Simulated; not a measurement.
# Tl2K2O2, PBE: a self-consistent calculation at fixed positions

Program: an electronic-structure code (development build), plane waves with its own PAW datasets. The cell is strained, with displaced atoms. It was generated, and needn't be a real material. It carries a charge of +1 e.

## Input

Lengths are in Å, energies in eV and positions fractional. Keys for the starting density, mixing and convergence are left out.

```yaml
crystal:
  lattice:
    - [-0.049701, 3.50979, -0.015295]
    - [6.40866, -1.843219, 0.092319]
    - [1.691813, 0.000953, -6.149697]
  atoms:
    - { symbol: Tl, position: [0.351118, 0.728175, 0.8561] }
    - { symbol: Tl, position: [0.647758, 0.280377, 0.162535] }
    - { symbol: K, position: [0.126038, 0.239867, 0.666192] }
    - { symbol: K, position: [0.816207, 0.72779, 0.339242] }
    - { symbol: O, position: [0.811857, 0.515985, 0.741344] }
    - { symbol: O, position: [0.242165, 0.478567, 0.262848] }
kpoints:
  mp_grid: { grid: [5, 3, 3], shift: [0.0, 0.5, 0.5] }
magnetization:
  spin_polarized: false
scf:
  occupations: { method: fermi_dirac }
  lower_state_search: "off"
hamiltonian:
  pseudopotentials: { kind: paw }
  xc: pbe
total_charge: 1
basis:
  ecutwfc: 420
```

## Result

- Free energy: -27105.2013 eV per cell, -4517.5336 eV per atom (its zero depends on the PAW datasets)
- Energy extrapolated to zero smearing: -27105.1418 eV per cell
- Valence electrons: 55
- k-points at the start of the run: 23
- Spin: not polarised

Electrons near each atom are the smooth valence density's integral over a sphere (radii in Å: Tl 1.40, K 1.40, O 0.95). The spheres may overlap, only waves up to 11 Å⁻¹ are summed, and the values aren't ionic charges.

| Atom | Electrons |
|---|---|
| Tl 1 | 11.17 |
| Tl 2 | 11.16 |
| K 3 | 7.87 |
| K 4 | 7.91 |
| O 5 | 5.46 |
| O 6 | 5.50 |

Long-wave Fourier components of the smooth valence density, as the integral over the cell of the density times exp(-iG·r), in electrons:

| h k l | d, Å | Re | Im |
|---|---|---|---|
| 0 1 0 | 6.176 | -15.5 | -0.14 |
| 0 0 1 | 6.171 | 3.87 | -0.57 |
| 0 1 1 | 5.049 | -6.28 | 2.57 |
| 0 1 -1 | 3.901 | 4.30 | -0.76 |
| 1 -1 0 | 3.401 | -2.77 | 0.62 |
| 1 0 0 | 3.350 | -1.01 | 0.75 |
| 0 2 1 | 3.091 | 2.01 | 1.40 |
| 0 1 2 | 3.090 | -12.2 | 1.10 |
| 0 2 0 | 3.088 | -14.7 | -1.04 |
| 0 0 2 | 3.086 | -18.9 | 1.00 |
| 1 -1 -1 | 3.060 | -5.27 | 1.90 |
| 1 0 1 | 3.042 | -0.34 | 2.10 |
| 1 -1 1 | 2.904 | -13.7 | -1.92 |
| 1 0 -1 | 2.854 | -14.3 | -3.97 |

This state isn't known to be the ground state.
